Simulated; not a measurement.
# TmPt4, a composed functional: a self-consistent calculation at fixed positions

Program: an electronic-structure code (development build), plane waves with its own PAW datasets. The cell is a crystal's, with a point defect. It was generated, and needn't be a real material.

## Input

Lengths are in Å, energies in eV and positions fractional. Keys for the starting density, mixing and convergence are left out.

```yaml
crystal:
  lattice:
    - [-0.014614, 3.570111, 3.714629]
    - [3.730197, -0.100568, 3.800582]
    - [3.676895, 3.602763, -0.047266]
  atoms:
    - { symbol: Tm, position: [0.966158, 0.023409, 0.020459] }
    - { symbol: Pt, position: [0.591862, 0.646007, 0.642216] }
    - { symbol: Pt, position: [0.080401, 0.656338, 0.621762] }
    - { symbol: Pt, position: [0.724415, 0.520473, 0.126821] }
    - { symbol: Pt, position: [0.618034, 0.140166, 0.605197] }
kpoints:
  mp_grid: { grid: [4, 4, 4], shift: [0.5, 0.5, 0.0] }
magnetization:
  spin_polarized: false
scf:
  occupations: { method: fermi_dirac }
  lower_state_search: standard
hamiltonian:
  pseudopotentials: { kind: paw }
  xc: { exchange: r2scan, correlation: pbesol }
basis:
  ecutwfc: 500
```

## Result

- Free energy: -63136.0391 eV per cell, -12627.2078 eV per atom (its zero depends on the PAW datasets)
- Energy extrapolated to zero smearing: -63135.8486 eV per cell
- Valence electrons: 95
- k-points at the start of the run: 32
- Spin: not polarised

Electrons near each atom are the smooth valence density's integral over a sphere (radii in Å: Tm 1.40, Pt 1.40). The spheres may overlap, only waves up to 11 Å⁻¹ are summed, and the values aren't ionic charges.

| Atom | Electrons |
|---|---|
| Tm 1 | 20.95 |
| Pt 2 | 17.24 |
| Pt 3 | 17.39 |
| Pt 4 | 17.47 |
| Pt 5 | 17.35 |

Long-wave Fourier components of the smooth valence density, as its integral over the cell times exp(-iG·r), in electrons:

| h k l | d, Å | Re | Im |
|---|---|---|---|
| 0 1 0 | 4.374 | -2.85 | 11.0 |
| 0 0 1 | 4.291 | -1.62 | 16.7 |
| 1 0 0 | 4.242 | 6.20 | 27.7 |
| 1 1 1 | 4.218 | 1.25 | -22.8 |
| 1 1 0 | 3.779 | 18.6 | 1.14 |
| 0 1 1 | 3.710 | 3.33 | -6.79 |
| 1 0 1 | 3.635 | 24.4 | -1.34 |
| 0 1 -1 | 2.668 | 16.6 | -6.50 |
| 1 2 1 | 2.661 | 12.1 | 3.89 |
| 1 0 -1 | 2.635 | 15.1 | 10.1 |
| 1 -1 0 | 2.620 | 7.36 | -6.45 |
| 2 1 1 | 2.574 | 13.3 | -7.16 |
| 1 1 2 | 2.573 | 13.7 | 1.39 |
| 1 2 0 | 2.300 | 20.1 | 12.0 |

This state isn't known to be the ground state.
